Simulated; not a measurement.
# Mn2Ge2Y, LDA: a self-consistent calculation at fixed positions

Program: an electronic-structure code (development build), plane waves with its own PAW datasets. The cell is a known structure type with other elements put in, at an estimated volume. It was generated, and needn't be a real material.

## Input

Lengths are in Å, energies in eV and positions fractional. Keys for the starting density, mixing and convergence are left out.

```yaml
crystal:
  lattice:
    - [0.0, 4.062158, 0.0]
    - [4.062158, 0.0, 0.0]
    - [2.031079, 2.031079, -5.238643]
  atoms:
    - { symbol: Mn, position: [0.75, 0.25, 0.5] }
    - { symbol: Mn, position: [0.25, 0.75, 0.5] }
    - { symbol: Ge, position: [0.381, 0.381, 0.238] }
    - { symbol: Ge, position: [0.619, 0.619, 0.762] }
    - { symbol: "Y", position: [0.0, 0.0, 0.0] }
kpoints:
  mp_grid: { grid: [5, 5, 4], shift: [0.0, 0.0, 0.5] }
magnetization:
  spin_polarized: false
scf:
  occupations: { method: fermi_dirac }
  lower_state_search: "off"
hamiltonian:
  pseudopotentials: { kind: paw }
  xc: lda
basis:
  ecutwfc: 420
```

## Result

- Free energy: -19861.1283 eV per cell, -3972.2257 eV per atom (its zero depends on the PAW datasets)
- Energy extrapolated to zero smearing: -19860.9873 eV per cell
- Valence electrons: 69
- k-points at the start of the run: 30
- Spin: not polarised

Electrons near each atom are the smooth valence density's integral over a sphere (radii in Å: Mn 1.40, Ge 1.40, Y 1.40). The spheres may overlap, only waves up to 11 Å⁻¹ are summed, and the values aren't ionic charges.

| Atom | Electrons |
|---|---|
| Mn 1 | 14.63 |
| Mn 2 | 14.63 |
| Ge 3 | 13.37 |
| Ge 4 | 13.37 |
| Y 5 | 8.90 |

Long-wave Fourier components of the smooth valence density, as its integral over the cell times exp(-iG·r), in electrons:

| h k l | d, Å | Re | Im |
|---|---|---|---|
| 0 0 1 | 5.239 | -16.3 | 0.00 |
| 0 1 0 | 3.788 | -9.37 | 0.00 |
| 0 1 1 | 3.788 | -9.37 | 0.00 |
| 1 0 0 | 3.788 | -9.37 | 0.00 |
| 1 0 1 | 3.788 | -9.37 | 0.00 |
| 1 1 1 | 2.872 | 3.60 | 0.00 |
| 1 -1 0 | 2.872 | 3.60 | 0.00 |
| 0 1 2 | 2.648 | 15.7 | 0.00 |
| 0 1 -1 | 2.648 | 15.7 | 0.00 |
| 1 0 2 | 2.648 | 15.7 | 0.00 |
| 1 0 -1 | 2.648 | 15.7 | 0.00 |
| 0 0 2 | 2.619 | 5.58 | 0.00 |
| 1 1 0 | 2.519 | 23.8 | 0.00 |
| 1 1 2 | 2.519 | 23.8 | 0.00 |

This state isn't known to be the ground state.
